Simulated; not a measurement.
# Ge6Sn2, a composed functional: a self-consistent calculation at fixed positions

Program: an electronic-structure code (development build), plane waves with its own PAW datasets. The cell is a crystal's, with a point defect. It was generated, and needn't be a real material.

## Input

Lengths are in Å, energies in eV and positions fractional. Keys for the starting density, mixing and convergence are left out.

```yaml
crystal:
  lattice:
    - [3.968879, -0.122037, -0.011115]
    - [2.29723, -10.114967, -0.022031]
    - [0.010776, -0.006232, -3.783485]
  atoms:
    - { symbol: Ge, position: [0.402362, 0.168023, 0.726458] }
    - { symbol: Sn, position: [0.496569, 0.826157, 0.342069] }
    - { symbol: Ge, position: [0.095265, 0.935917, 0.766301] }
    - { symbol: Sn, position: [0.926439, 0.086027, 0.206385] }
    - { symbol: Ge, position: [0.697554, 0.374575, 0.857661] }
    - { symbol: Ge, position: [0.138175, 0.601366, 0.238803] }
    - { symbol: Ge, position: [0.72815, 0.624918, 0.790041] }
    - { symbol: Ge, position: [0.242469, 0.395914, 0.24033] }
kpoints:
  mp_grid: { grid: [5, 2, 5], shift: [0.0, 0.0, 0.5] }
magnetization:
  spin_polarized: false
scf:
  occupations: { method: fermi_dirac }
  lower_state_search: "off"
hamiltonian:
  pseudopotentials: { kind: paw }
  xc: { exchange: { rpbe: 0.11, slater: 0.89 }, correlation: lyp }
basis:
  ecutwfc: 420
```

## Result

- Free energy: -36838.6245 eV per cell, -4604.8281 eV per atom (its zero depends on the PAW datasets)
- Energy extrapolated to zero smearing: -36838.5645 eV per cell
- Valence electrons: 112
- k-points at the start of the run: 26
- Spin: not polarised

Electrons near each atom are the smooth valence density's integral over a sphere (radii in Å: Ge 1.40, Sn 1.40). The spheres may overlap, only waves up to 11 Å⁻¹ are summed, and the values aren't ionic charges.

| Atom | Electrons |
|---|---|
| Ge 1 | 12.88 |
| Sn 2 | 12.45 |
| Ge 3 | 13.43 |
| Sn 4 | 12.60 |
| Ge 5 | 13.04 |
| Ge 6 | 13.45 |
| Ge 7 | 13.08 |
| Ge 8 | 13.42 |

Long-wave Fourier components of the smooth valence density, as its integral over the cell times exp(-iG·r), in electrons:

| h k l | d, Å | Re | Im |
|---|---|---|---|
| 0 1 0 | 10.040 | -4.09 | -1.71 |
| 0 2 0 | 5.020 | 7.53 | -2.22 |
| 1 1 0 | 3.935 | 1.83 | -1.25 |
| 1 0 0 | 3.843 | 1.69 | -6.43 |
| 0 0 1 | 3.783 | 7.75 | 1.41 |
| 0 1 1 | 3.544 | -1.90 | 0.66 |
| 0 1 -1 | 3.537 | -13.2 | -14.2 |
| 1 2 0 | 3.506 | 27.5 | -13.2 |
| 0 3 0 | 3.346 | 6.02 | 0.05 |
| 1 -1 0 | 3.321 | 6.50 | -8.10 |
| 0 2 1 | 3.026 | 7.21 | -3.48 |
| 0 2 -1 | 3.017 | 3.57 | 3.27 |
| 1 3 0 | 2.912 | 23.5 | 18.3 |
| 1 -2 0 | 2.737 | 13.6 | 3.44 |

This state isn't known to be the ground state.
